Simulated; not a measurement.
# La2O2V2, a composed functional: a self-consistent calculation at fixed positions

Program: an electronic-structure code (development build), plane waves with its own PAW datasets. The cell is a known structure type with other elements put in, at an estimated volume. It was generated, and needn't be a real material.

## Input

Lengths are in Å, energies in eV and positions fractional. Keys for the starting density, mixing and convergence are left out.

```yaml
crystal:
  lattice:
    - [3.839822, 0.0, 0.0]
    - [0.0, 3.839822, 0.0]
    - [0.0, 0.0, 6.416483]
  atoms:
    - { symbol: La, position: [0.0, 0.5, 0.178] }
    - { symbol: La, position: [0.5, 0.0, 0.822] }
    - { symbol: O, position: [0.0, 0.0, 0.0] }
    - { symbol: O, position: [0.5, 0.5, 0.0] }
    - { symbol: V, position: [0.0, 0.5, 0.635] }
    - { symbol: V, position: [0.5, 0.0, 0.365] }
kpoints:
  mp_grid: { grid: [5, 5, 3], shift: [0.0, 0.0, 0.0] }
magnetization:
  spin_polarized: false
scf:
  occupations: { method: fermi_dirac }
  lower_state_search: "off"
hamiltonian:
  pseudopotentials: { kind: paw }
  xc: { exchange: r2scan, correlation: pbe }
basis:
  ecutwfc: 500
```

## Result

- Free energy: -19495.5097 eV per cell, -3249.2516 eV per atom (its zero depends on the PAW datasets)
- Energy extrapolated to zero smearing: -19495.3683 eV per cell
- Valence electrons: 60
- k-points at the start of the run: 12
- Spin: not polarised

Electrons near each atom are the smooth valence density's integral over a sphere (radii in Å: La 1.40, O 0.95, V 1.40). The spheres may overlap, only waves up to 11 Å⁻¹ are summed, and the values aren't ionic charges.

| Atom | Electrons |
|---|---|
| La 1 | 8.74 |
| La 2 | 8.74 |
| O 3 | 5.88 |
| O 4 | 5.88 |
| V 5 | 11.96 |
| V 6 | 11.96 |

Long-wave Fourier components of the smooth valence density, as its integral over the cell times exp(-iG·r), in electrons:

| h k l | d, Å | Re | Im |
|---|---|---|---|
| 0 0 1 | 6.417 | 3.31 | 0.00 |
| 0 1 1 | 3.295 | 0.00 | -4.71 |
| 0 1 -1 | 3.295 | 0.00 | 4.71 |
| 1 0 1 | 3.295 | 0.00 | 4.71 |
| 1 0 -1 | 3.295 | 0.00 | -4.71 |
| 0 0 2 | 3.208 | 2.24 | 0.00 |
| 1 1 0 | 2.715 | -13.8 | 0.00 |
| 1 -1 0 | 2.715 | -13.8 | 0.00 |
| 1 1 1 | 2.501 | 14.9 | 0.00 |
| 1 1 -1 | 2.501 | 14.9 | 0.00 |
| 1 -1 1 | 2.501 | 14.9 | 0.00 |
| 1 -1 -1 | 2.501 | 14.9 | 0.00 |
| 0 1 2 | 2.462 | 0.00 | 18.3 |
| 0 1 -2 | 2.462 | 0.00 | -18.3 |

This state isn't known to be the ground state.
